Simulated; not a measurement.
# Te2Th2O2, revPBE with spin-orbit coupling: a self-consistent calculation at fixed positions

Program: an electronic-structure code (development build), plane waves with its own PAW datasets. The cell matches entry 1539644 of the Crystallography Open Database, at 1.028 times its volume per atom.

## Input

Lengths are in Å, energies in eV and positions fractional. Keys for the starting density, mixing and convergence are left out.

```yaml
crystal:
  lattice:
    - [4.166256, 0.0, 0.0]
    - [0.0, 4.166256, 0.0]
    - [0.0, 0.0, 7.628043]
  atoms:
    - { symbol: Te, position: [0.25, 0.25, 0.6348] }
    - { symbol: Te, position: [0.75, 0.75, 0.3652] }
    - { symbol: Th, position: [0.25, 0.25, 0.17081] }
    - { symbol: Th, position: [0.75, 0.75, 0.82919] }
    - { symbol: O, position: [0.75, 0.25, 0.0] }
    - { symbol: O, position: [0.25, 0.75, 0.0] }
kpoints:
  mp_grid: { grid: [4, 4, 3], shift: [0.0, 0.0, 0.5] }
magnetization:
  noncollinear: true
  spin_orbit: true
scf:
  occupations: { method: gaussian, width: 0.0682 }
hamiltonian:
  pseudopotentials: { kind: paw_fr }
  xc: revpbe
basis:
  ecutwfc: 420
```

## Result

- Free energy: -41765.4348 eV per cell, -6960.9058 eV per atom (its zero depends on the PAW datasets)
- Energy extrapolated to zero smearing: -41765.4341 eV per cell
- Valence electrons: 68
- k-points at the start of the run: 12
- Spin: spinor wavefunctions, with every site's spin moment under 0.01 μB

Electrons near each atom are the smooth valence density's integral over a sphere (radii in Å: Te 1.40, Th 1.40, O 0.95). The spheres may overlap, only waves up to 11 Å⁻¹ are summed, and the values aren't ionic charges.

| Atom | Electrons |
|---|---|
| Te 1 | 14.23 |
| Te 2 | 14.23 |
| Th 3 | 8.49 |
| Th 4 | 8.49 |
| O 5 | 5.70 |
| O 6 | 5.70 |

Long-wave Fourier components of the smooth valence density, as its integral over the cell times exp(-iG·r), in electrons:

| h k l | d, Å | Re | Im |
|---|---|---|---|
| 0 0 1 | 7.628 | 1.51 | 0.00 |
| 0 0 2 | 3.814 | 1.01 | 0.00 |
| 0 1 1 | 3.656 | 7.11 | 0.00 |
| 0 1 -1 | 3.656 | -7.11 | 0.00 |
| 1 0 1 | 3.656 | 7.11 | 0.00 |
| 1 0 -1 | 3.656 | -7.11 | 0.00 |
| 1 1 0 | 2.946 | -16.9 | 0.00 |
| 1 -1 0 | 2.946 | 16.9 | 0.00 |
| 0 1 2 | 2.813 | -23.3 | 0.00 |
| 0 1 -2 | 2.813 | 23.3 | 0.00 |
| 1 0 2 | 2.813 | -23.3 | 0.00 |
| 1 0 -2 | 2.813 | 23.3 | 0.00 |
| 1 1 1 | 2.748 | 16.9 | 0.00 |
| 1 1 -1 | 2.748 | 16.9 | 0.00 |

This state isn't known to be the ground state.
